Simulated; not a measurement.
# P4Bi4Tm4, PBE: a self-consistent calculation at fixed positions

Program: an electronic-structure code (development build), plane waves with its own PAW datasets. The cell is a known structure type with other elements put in, at an estimated volume. It was generated, and needn't be a real material.

## Input

Lengths are in Å, energies in eV and positions fractional. Keys for the starting density, mixing and convergence are left out.

```yaml
crystal:
  lattice:
    - [4.05410814, 4.05410814, 0.0]
    - [4.05410814, -4.05410814, 0.0]
    - [0.0, 0.0, 8.48566438]
  atoms:
    - { symbol: P, position: [0.0, 0.0, 0.0] }
    - { symbol: P, position: [0.5, 0.5, 0.0] }
    - { symbol: P, position: [0.0, 0.5, 0.0] }
    - { symbol: P, position: [0.5, 0.0, 0.0] }
    - { symbol: Bi, position: [0.25, 0.25, 0.65] }
    - { symbol: Bi, position: [0.75, 0.75, 0.65] }
    - { symbol: Bi, position: [0.25, 0.75, 0.35] }
    - { symbol: Bi, position: [0.75, 0.25, 0.35] }
    - { symbol: Tm, position: [0.25, 0.25, 0.265], spin: 2.0 }
    - { symbol: Tm, position: [0.75, 0.75, 0.265], spin: 2.0 }
    - { symbol: Tm, position: [0.25, 0.75, 0.735], spin: 2.0 }
    - { symbol: Tm, position: [0.75, 0.25, 0.735], spin: 2.0 }
kpoints:
  mp_grid: { grid: [3, 3, 2], shift: [0.5, 0.5, 0.0] }
magnetization:
  spin_polarized: true
scf:
  occupations: { method: fermi_dirac }
hamiltonian:
  pseudopotentials: { kind: paw }
  xc: pbe
basis:
  ecutwfc: 420
```

## Result

- Free energy: -104258.6906 eV per cell, -8688.2242 eV per atom (its zero depends on the PAW datasets)
- Energy extrapolated to zero smearing: -104258.1889 eV per cell
- Valence electrons: 172
- k-points at the start of the run: 10 (the crystal's symmetry wasn't imposed)
- Spin: collinear
- Total spin moment of the cell: about 5.9 μB

Electrons near each atom are the smooth valence density's integral over a sphere (radii in Å: P 1.39, Bi 1.40, Tm 1.40). The spheres may overlap, only waves up to 11 Å⁻¹ are summed, and the values aren't ionic charges. The spin moments are the program's own, from other spheres that don't overlap.

| Atom | Electrons | Spin moment, μB |
|---|---|---|
| P 1 | 4.18 | 0.00 |
| P 2 | 4.18 | 0.00 |
| P 3 | 4.18 | 0.00 |
| P 4 | 4.18 | 0.00 |
| Bi 5 | 13.00 | 0.02 |
| Bi 6 | 13.00 | 0.02 |
| Bi 7 | 13.00 | 0.02 |
| Bi 8 | 13.00 | 0.02 |
| Tm 9 | 20.96 | 1.42 |
| Tm 10 | 20.96 | 1.42 |
| Tm 11 | 20.96 | 1.42 |
| Tm 12 | 20.96 | 1.42 |

Long-wave Fourier components of the smooth valence density, as its integral over the cell times exp(-iG·r), in electrons:

| h k l | d, Å | Re | Im |
|---|---|---|---|
| 0 0 1 | 8.486 | -22.6 | 0.00 |
| 0 0 2 | 4.243 | -74.0 | 0.00 |
| 1 1 1 | 3.658 | 0.00 | 38.5 |
| 1 1 -1 | 3.658 | 0.00 | -38.5 |
| 1 -1 1 | 3.658 | 0.00 | -38.5 |
| 1 -1 -1 | 3.658 | 0.00 | 38.5 |
| 1 1 2 | 2.931 | 0.00 | 17.7 |
| 1 1 -2 | 2.931 | 0.00 | -17.7 |
| 1 -1 2 | 2.931 | 0.00 | -17.7 |
| 1 -1 -2 | 2.931 | 0.00 | 17.7 |
| 0 2 0 | 2.867 | -84.5 | 0.00 |
| 2 0 0 | 2.867 | -84.5 | 0.00 |
| 0 0 3 | 2.829 | 51.0 | 0.00 |
| 0 2 1 | 2.716 | 27.3 | 0.00 |

This state isn't known to be the ground state. An open f shell has many self-consistent states, and a run often ends in a higher one.
